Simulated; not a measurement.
# HfCo2Sn, PBE: a self-consistent calculation at fixed positions

Program: an electronic-structure code (development build), plane waves with its own PAW datasets. The cell is strained, with displaced atoms. It was generated, and needn't be a real material.

## Input

Lengths are in Å, energies in eV and positions fractional. Keys for the starting density, mixing and convergence are left out.

```yaml
crystal:
  lattice:
    - [-0.002868, 3.065224, 3.062655]
    - [3.066644, -0.001537, 3.061325]
    - [3.069384, 3.066634, -0.004278]
  atoms:
    - { symbol: Hf, position: [0.96206, 0.010038, 0.017908] }
    - { symbol: Co, position: [0.317314, 0.271574, 0.186784] }
    - { symbol: Co, position: [0.692585, 0.768413, 0.744951] }
    - { symbol: Sn, position: [0.485585, 0.469202, 0.508066] }
kpoints:
  mp_grid: { grid: [5, 5, 5], shift: [0.0, 0.0, 0.5] }
magnetization:
  spin_polarized: false
scf:
  occupations: { method: fermi_dirac }
  lower_state_search: "off"
hamiltonian:
  pseudopotentials: { kind: paw }
  xc: pbe
basis:
  ecutwfc: 420
```

## Result

- Free energy: -31998.3697 eV per cell, -7999.5924 eV per atom (its zero depends on the PAW datasets)
- Energy extrapolated to zero smearing: -31998.3116 eV per cell
- Valence electrons: 74
- k-points at the start of the run: 63
- Spin: not polarised

Electrons near each atom are the smooth valence density's integral over a sphere (radii in Å: Hf 1.40, Co 1.39, Sn 1.40). The spheres may overlap, only waves up to 11 Å⁻¹ are summed, and the values aren't ionic charges.

| Atom | Electrons |
|---|---|
| Hf 1 | 24.37 |
| Co 2 | 17.20 |
| Co 3 | 17.04 |
| Sn 4 | 12.69 |

Long-wave Fourier components of the smooth valence density, as the integral over the cell of the density times exp(-iG·r), in electrons:

| h k l | d, Å | Re | Im |
|---|---|---|---|
| 0 0 1 | 3.544 | 14.7 | -0.64 |
| 1 0 0 | 3.542 | -1.09 | 4.04 |
| 0 1 0 | 3.540 | 9.79 | -2.97 |
| 1 1 1 | 3.538 | 16.1 | -0.61 |
| 0 1 1 | 3.069 | 0.48 | -4.17 |
| 1 0 1 | 3.067 | 1.20 | -2.04 |
| 1 1 0 | 3.064 | 2.12 | 9.16 |
| 1 0 -1 | 2.171 | 34.8 | 1.15 |
| 1 -1 0 | 2.170 | 37.2 | 5.11 |
| 1 1 2 | 2.169 | 38.7 | 5.90 |
| 0 1 -1 | 2.169 | 37.8 | -4.69 |
| 1 2 1 | 2.167 | 38.4 | 1.01 |
| 2 1 1 | 2.167 | 34.8 | 6.18 |
| 0 1 2 | 1.852 | -0.02 | -5.41 |

This state isn't known to be the ground state. Spin polarisation was switched off, and a magnetic state may lie much lower.
